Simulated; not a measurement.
# TeIn2Ag2, PBE: a self-consistent calculation at fixed positions

Program: an electronic-structure code (development build), plane waves with its own PAW datasets. The system is an isolated atom, molecule or cluster in a periodic box.

## Input

Lengths are in Å, energies in eV and positions fractional. Keys for the starting density, mixing and convergence are left out.

```yaml
crystal:
  lattice:
    - [11.306971, 0.0, 0.0]
    - [0.0, 10.895754, 0.0]
    - [0.0, 0.0, 11.064286]
  atoms:
    - { symbol: Te, position: [0.46413245, 0.432854172, 0.540397799] }
    - { symbol: In, position: [0.467428543, 0.329673841, 0.323823169] }
    - { symbol: In, position: [0.316872838, 0.328831942, 0.676176831] }
    - { symbol: Ag, position: [0.420359826, 0.671168058, 0.500515905] }
    - { symbol: Ag, position: [0.683127162, 0.424413152, 0.630130564] }
kpoints:
  mp_grid: { grid: [1, 1, 1], shift: [0.0, 0.0, 0.0] }
magnetization:
  spin_polarized: false
scf:
  occupations: { method: fermi_dirac, width: 0.0137 }
  lower_state_search: "off"
hamiltonian:
  pseudopotentials: { kind: paw }
  xc: pbe
basis:
  ecutwfc: 420
```

## Result

- Free energy: -33350.6655 eV per cell, -6670.1331 eV per atom (its zero depends on the PAW datasets)
- Energy extrapolated to zero smearing: -33350.6655 eV per cell
- Valence electrons: 80
- k-points at the start of the run: 1
- Spin: not polarised

Electrons near each atom are the smooth valence density's integral over a sphere (radii in Å: Te 1.40, In 1.40, Ag 1.40). The spheres may overlap, only waves up to 11 Å⁻¹ are summed, and the values aren't ionic charges.

| Atom | Electrons |
|---|---|
| Te 1 | 14.34 |
| In 2 | 11.36 |
| In 3 | 11.44 |
| Ag 4 | 17.90 |
| Ag 5 | 17.90 |

Long-wave Fourier components of the smooth valence density, as its integral over the cell times exp(-iG·r), in electrons:

| h k l | d, Å | Re | Im |
|---|---|---|---|
| 1 0 0 | 11.307 | -55.6 | -9.20 |
| 0 0 1 | 11.064 | -56.8 | 17.4 |
| 0 1 0 | 10.896 | -50.6 | -20.0 |
| 1 0 1 | 7.908 | 38.1 | 3.51 |
| 1 0 -1 | 7.908 | 45.2 | 9.36 |
| 1 1 0 | 7.846 | 36.7 | 8.43 |
| 1 -1 0 | 7.846 | 32.6 | -10.9 |
| 0 1 1 | 7.763 | 44.5 | -10.0 |
| 0 1 -1 | 7.763 | 29.7 | 19.7 |
| 1 1 1 | 6.400 | -25.4 | 3.47 |
| 1 1 -1 | 6.400 | -40.3 | -3.78 |
| 1 -1 1 | 6.400 | -16.0 | 6.92 |
| 1 -1 -1 | 6.400 | -25.5 | -5.69 |
| 2 0 0 | 5.654 | 12.7 | 19.8 |

This state isn't known to be the ground state.
